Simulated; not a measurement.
# TlCs2F6Bi, PBE: a self-consistent calculation at fixed positions

Program: an electronic-structure code (development build), plane waves with its own PAW datasets. The cell is strained, with displaced atoms. It was generated, and needn't be a real material.

## Input

Lengths are in Å, energies in eV and positions fractional. Keys for the starting density, mixing and convergence are left out.

```yaml
crystal:
  lattice:
    - [-0.008495, 4.911101, 4.896415]
    - [4.931191, 0.024737, 4.863183]
    - [4.900744, 4.847423, 0.055183]
  atoms:
    - { symbol: Tl, position: [0.476541, 0.539923, 0.49399] }
    - { symbol: Cs, position: [0.219796, 0.250719, 0.2438] }
    - { symbol: Cs, position: [0.715372, 0.790693, 0.768091] }
    - { symbol: F, position: [0.786931, 0.212593, 0.256876] }
    - { symbol: F, position: [0.217065, 0.761246, 0.25719] }
    - { symbol: F, position: [0.251099, 0.763825, 0.725917] }
    - { symbol: F, position: [0.766662, 0.228605, 0.791408] }
    - { symbol: F, position: [0.275128, 0.215723, 0.763057] }
    - { symbol: F, position: [0.767831, 0.789717, 0.21671] }
    - { symbol: Bi, position: [0.007343, 0.018744, 0.985327] }
kpoints:
  mp_grid: { grid: [3, 3, 3], shift: [0.0, 0.0, 0.0] }
magnetization:
  spin_polarized: false
scf:
  occupations: { method: fermi_dirac }
  lower_state_search: "off"
hamiltonian:
  pseudopotentials: { kind: paw }
  xc: pbe
basis:
  ecutwfc: 420
```

## Result

- Free energy: -40039.6098 eV per cell, -4003.9610 eV per atom (its zero depends on the PAW datasets)
- Energy extrapolated to zero smearing: -40039.6098 eV per cell
- Valence electrons: 88
- k-points at the start of the run: 14
- Spin: not polarised

Electrons near each atom are the smooth valence density's integral over a sphere (radii in Å: Tl 1.40, Cs 1.40, F 0.96, Bi 1.40). The spheres may overlap, only waves up to 11 Å⁻¹ are summed, and the values aren't ionic charges.

| Atom | Electrons |
|---|---|
| Tl 1 | 11.23 |
| Cs 2 | 6.68 |
| Cs 3 | 6.68 |
| F 4 | 6.65 |
| F 5 | 6.67 |
| F 6 | 6.67 |
| F 7 | 6.69 |
| F 8 | 6.68 |
| F 9 | 6.67 |
| Bi 10 | 12.61 |

Long-wave Fourier components of the smooth valence density, as its integral over the cell times exp(-iG·r), in electrons:

| h k l | d, Å | Re | Im |
|---|---|---|---|
| 1 0 0 | 5.675 | 4.46 | -2.13 |
| 1 1 1 | 5.662 | 1.24 | -0.50 |
| 0 1 0 | 5.623 | 9.68 | 1.19 |
| 0 0 1 | 5.577 | 4.22 | 0.42 |
| 0 1 1 | 4.920 | 22.9 | -3.08 |
| 1 0 1 | 4.866 | 22.7 | -0.09 |
| 1 1 0 | 4.852 | 23.0 | -1.23 |
| 1 -1 0 | 3.474 | 12.3 | 6.73 |
| 2 1 1 | 3.467 | 13.0 | 2.87 |
| 1 2 1 | 3.462 | 12.5 | -5.02 |
| 1 0 -1 | 3.447 | 12.5 | 8.12 |
| 1 1 2 | 3.446 | 13.2 | 1.47 |
| 0 1 -1 | 3.405 | 12.8 | -5.75 |
| 1 -1 -1 | 2.968 | 1.04 | -1.13 |

This state isn't known to be the ground state.
